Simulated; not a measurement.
# Mo, a composed functional: a self-consistent calculation at fixed positions

Program: an electronic-structure code (development build), plane waves with its own PAW datasets. The cell matches entry 1534907 of the Crystallography Open Database, at 0.992 times its volume per atom.

## Input

Lengths are in Å, energies in eV and positions fractional. Keys for the starting density, mixing and convergence are left out.

```yaml
crystal:
  lattice:
    - [0.0, 2.00956115, 2.00956115]
    - [2.00956115, 0.0, 2.00956115]
    - [2.00956115, 2.00956115, 0.0]
  atoms:
    - { symbol: Mo, position: [0.0, 0.0, 0.0] }
kpoints:
  mp_grid: { grid: [8, 8, 8], shift: [0.0, 0.0, 0.0] }
magnetization:
  spin_polarized: false
scf:
  occupations: { method: fermi_dirac }
  lower_state_search: "off"
hamiltonian:
  pseudopotentials: { kind: paw }
  xc: { exchange: { rpw86: 0.54, pbe: 0.46 }, correlation: pbe }
basis:
  ecutwfc: 420
```

## Result

- Free energy: -4977.6894 eV per cell, -4977.6894 eV per atom (its zero depends on the PAW datasets)
- Energy extrapolated to zero smearing: -4977.6636 eV per cell
- Valence electrons: 14
- k-points at the start of the run: 29
- Spin: not polarised

Electrons near each atom are the smooth valence density's integral over a sphere (radii in Å: Mo 1.40). The spheres may overlap, only waves up to 11 Å⁻¹ are summed, and the values aren't ionic charges.

| Atom | Electrons |
|---|---|
| Mo 1 | 12.79 |

Long-wave Fourier components of the smooth valence density, as its integral over the cell times exp(-iG·r), in electrons:

| h k l | d, Å | Re | Im |
|---|---|---|---|
| 0 0 1 | 2.320 | 5.54 | 0.00 |
| 0 1 0 | 2.320 | 5.54 | 0.00 |
| 1 0 0 | 2.320 | 5.54 | 0.00 |
| 1 1 1 | 2.320 | 5.54 | 0.00 |
| 0 1 1 | 2.010 | 4.34 | 0.00 |
| 1 0 1 | 2.010 | 4.34 | 0.00 |
| 1 1 0 | 2.010 | 4.34 | 0.00 |
| 0 1 -1 | 1.421 | 1.90 | 0.00 |
| 1 0 -1 | 1.421 | 1.90 | 0.00 |
| 1 1 2 | 1.421 | 1.90 | 0.00 |
| 1 2 1 | 1.421 | 1.90 | 0.00 |
| 1 -1 0 | 1.421 | 1.90 | 0.00 |
| 2 1 1 | 1.421 | 1.90 | 0.00 |
| 0 1 2 | 1.212 | 0.91 | 0.00 |

This state isn't known to be the ground state.
